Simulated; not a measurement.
# PbOYb3, PBE +U: a self-consistent calculation at fixed positions

Program: an electronic-structure code (development build), plane waves with its own PAW datasets. The cell is strained, with displaced atoms. It was generated, and needn't be a real material.

## Input

Lengths are in Å, energies in eV and positions fractional. Keys for the starting density, mixing and convergence are left out.

```yaml
crystal:
  lattice:
    - [4.911274, 0.018238, -0.054936]
    - [0.018238, 4.80417, -0.105632]
    - [-0.054936, -0.105632, 4.875128]
  atoms:
    - { symbol: Pb, position: [0.999485, 0.989348, 0.985444] }
    - { symbol: O, position: [0.492517, 0.500869, 0.495823] }
    - { symbol: Yb, position: [0.009744, 0.503486, 0.500951] }
    - { symbol: Yb, position: [0.500666, 0.004775, 0.501822] }
    - { symbol: Yb, position: [0.498705, 0.496147, 0.992813] }
kpoints:
  mp_grid: { grid: [4, 4, 4], shift: [0.0, 0.0, 0.5] }
magnetization:
  spin_polarized: true
scf:
  occupations: { method: fermi_dirac }
hamiltonian:
  pseudopotentials: { kind: paw }
  xc: pbe
  hubbard:
    projectors: all-electron-ortho-atomic
    sites: [{ species: Yb, l: f, u_eff: 3.57 }]
basis:
  ecutwfc: 420
```

## Result

- Free energy: -53862.7944 eV per cell, -10772.5589 eV per atom (its zero depends on the PAW datasets)
- Energy extrapolated to zero smearing: -53862.7840 eV per cell
- Valence electrons: 92
- k-points at the start of the run: 32
- Spin: collinear, with every site's spin moment under 0.01 μB

Electrons near each atom are the smooth valence density's integral over a sphere (radii in Å: Pb 1.40, O 0.95, Yb 1.40). The spheres may overlap, only waves up to 11 Å⁻¹ are summed, and the values aren't ionic charges.

| Atom | Electrons |
|---|---|
| Pb 1 | 12.18 |
| O 2 | 5.66 |
| Yb 3 | 22.16 |
| Yb 4 | 22.17 |
| Yb 5 | 22.16 |

Long-wave Fourier components of the smooth valence density, as its integral over the cell times exp(-iG·r), in electrons:

| h k l | d, Å | Re | Im |
|---|---|---|---|
| 1 0 0 | 4.910 | -14.9 | -1.56 |
| 0 0 1 | 4.871 | -14.9 | 2.14 |
| 0 1 0 | 4.801 | -14.8 | 0.10 |
| 1 0 -1 | 3.497 | -4.28 | 1.13 |
| 0 1 -1 | 3.496 | -4.28 | 0.06 |
| 1 1 0 | 3.444 | -4.28 | 3.48 |
| 1 -1 0 | 3.421 | -4.34 | -0.33 |
| 1 0 1 | 3.420 | -4.33 | 1.13 |
| 0 1 1 | 3.347 | -4.45 | 0.44 |
| 1 1 -1 | 2.876 | 51.0 | -2.04 |
| 1 -1 1 | 2.820 | 50.4 | -0.18 |
| 1 -1 -1 | 2.779 | 49.7 | -2.07 |
| 1 1 1 | 2.752 | 49.3 | -0.10 |
| 2 0 0 | 2.455 | 53.0 | -1.24 |

This state isn't known to be the ground state.
